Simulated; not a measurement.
# Ba2Cr2As2F2, r2SCAN +U with spin-orbit coupling: a self-consistent calculation at fixed positions

Program: an electronic-structure code (development build), plane waves with its own PAW datasets. The cell is a known structure type with other elements put in, at an estimated volume. It was generated, and needn't be a real material.

## Input

Lengths are in Å, energies in eV and positions fractional. Keys for the starting density, mixing and convergence are left out.

```yaml
crystal:
  lattice:
    - [4.272174, 0.0, 0.0]
    - [0.0, 4.272174, 0.0]
    - [0.0, 0.0, 9.086953]
  atoms:
    - { symbol: Ba, position: [0.25, 0.25, 0.35865] }
    - { symbol: Ba, position: [0.75, 0.75, 0.64135] }
    - { symbol: Cr, position: [0.25, 0.75, 0.0], spin: 3, spin_axis: [0.0, 0.0, 1.0] }
    - { symbol: Cr, position: [0.75, 0.25, 0.0], spin: 3, spin_axis: [0.0, 0.0, 1.0] }
    - { symbol: As, position: [0.25, 0.25, 0.81486] }
    - { symbol: As, position: [0.75, 0.75, 0.18514] }
    - { symbol: F, position: [0.25, 0.75, 0.5] }
    - { symbol: F, position: [0.75, 0.25, 0.5] }
kpoints:
  mp_grid: { grid: [4, 4, 2], shift: [0.5, 0.5, 0.5] }
magnetization:
  noncollinear: true
  spin_orbit: true
scf:
  occupations: { method: gaussian, width: 0.0286 }
hamiltonian:
  pseudopotentials: { kind: paw_fr }
  xc: r2scan
  hubbard:
    projectors: all-electron-ortho-atomic
    sites: [{ species: Cr, l: d, u: 7.16, j: 0.58 }]
basis:
  ecutwfc: 500
```

## Result

- Free energy: -30014.0349 eV per cell, -3751.7544 eV per atom (its zero depends on the PAW datasets)
- Energy extrapolated to zero smearing: -30014.0348 eV per cell
- Valence electrons: 92
- k-points at the start of the run: 3
- Spin: spinor wavefunctions
- Total spin moment of the cell: about (0.0, 0.0, 8.0) μB

Electrons near each atom are the smooth valence density's integral over a sphere (radii in Å: Ba 1.40, Cr 1.40, As 1.40, F 0.96). The spheres may overlap, only waves up to 11 Å⁻¹ are summed, and the values aren't ionic charges. The spin moments are the program's own, under a smooth weight round each atom that overlaps its neighbours', so an atom can show some of a neighbour's spin and they needn't add up to the total.

| Atom | Electrons | Spin moment (x, y, z), μB |
|---|---|---|
| Ba 1 | 7.44 | 0.00, 0.00, -0.01 |
| Ba 2 | 7.44 | 0.00, 0.00, -0.01 |
| Cr 3 | 13.05 | 0.00, 0.00, 3.81 |
| Cr 4 | 13.05 | 0.00, 0.00, 3.81 |
| As 5 | 14.12 | 0.00, 0.00, -0.33 |
| As 6 | 14.12 | 0.00, 0.00, -0.33 |
| F 7 | 6.79 | 0.00, 0.00, -0.01 |
| F 8 | 6.79 | 0.00, 0.00, -0.01 |

Eigenvalues of the Hubbard occupation matrices (spin and orbital together):

- Cr 3 3d: 0.02 0.02 0.03 0.04 0.04 0.94 0.94 0.96 0.96 0.96
- Cr 4 3d: 0.02 0.02 0.03 0.04 0.04 0.94 0.94 0.96 0.96 0.96

Long-wave Fourier components of the smooth valence density, as its integral over the cell times exp(-iG·r), in electrons:

| h k l | d, Å | Re | Im |
|---|---|---|---|
| 0 0 1 | 9.087 | 13.3 | 0.00 |
| 0 0 2 | 4.543 | 16.1 | 0.00 |
| 0 1 1 | 3.866 | 13.7 | 0.00 |
| 0 1 -1 | 3.866 | -13.7 | 0.00 |
| 1 0 1 | 3.866 | 13.7 | 0.00 |
| 1 0 -1 | 3.866 | -13.7 | 0.00 |
| 0 1 2 | 3.112 | 22.3 | 0.00 |
| 0 1 -2 | 3.112 | -22.3 | 0.00 |
| 1 0 2 | 3.112 | 22.3 | 0.00 |
| 1 0 -2 | 3.112 | -22.3 | 0.00 |
| 0 0 3 | 3.029 | -5.01 | 0.00 |
| 1 1 0 | 3.021 | 2.92 | 0.00 |
| 1 -1 0 | 3.021 | -2.92 | 0.00 |
| 1 1 1 | 2.867 | 3.84 | 0.00 |

This state isn't known to be the ground state.
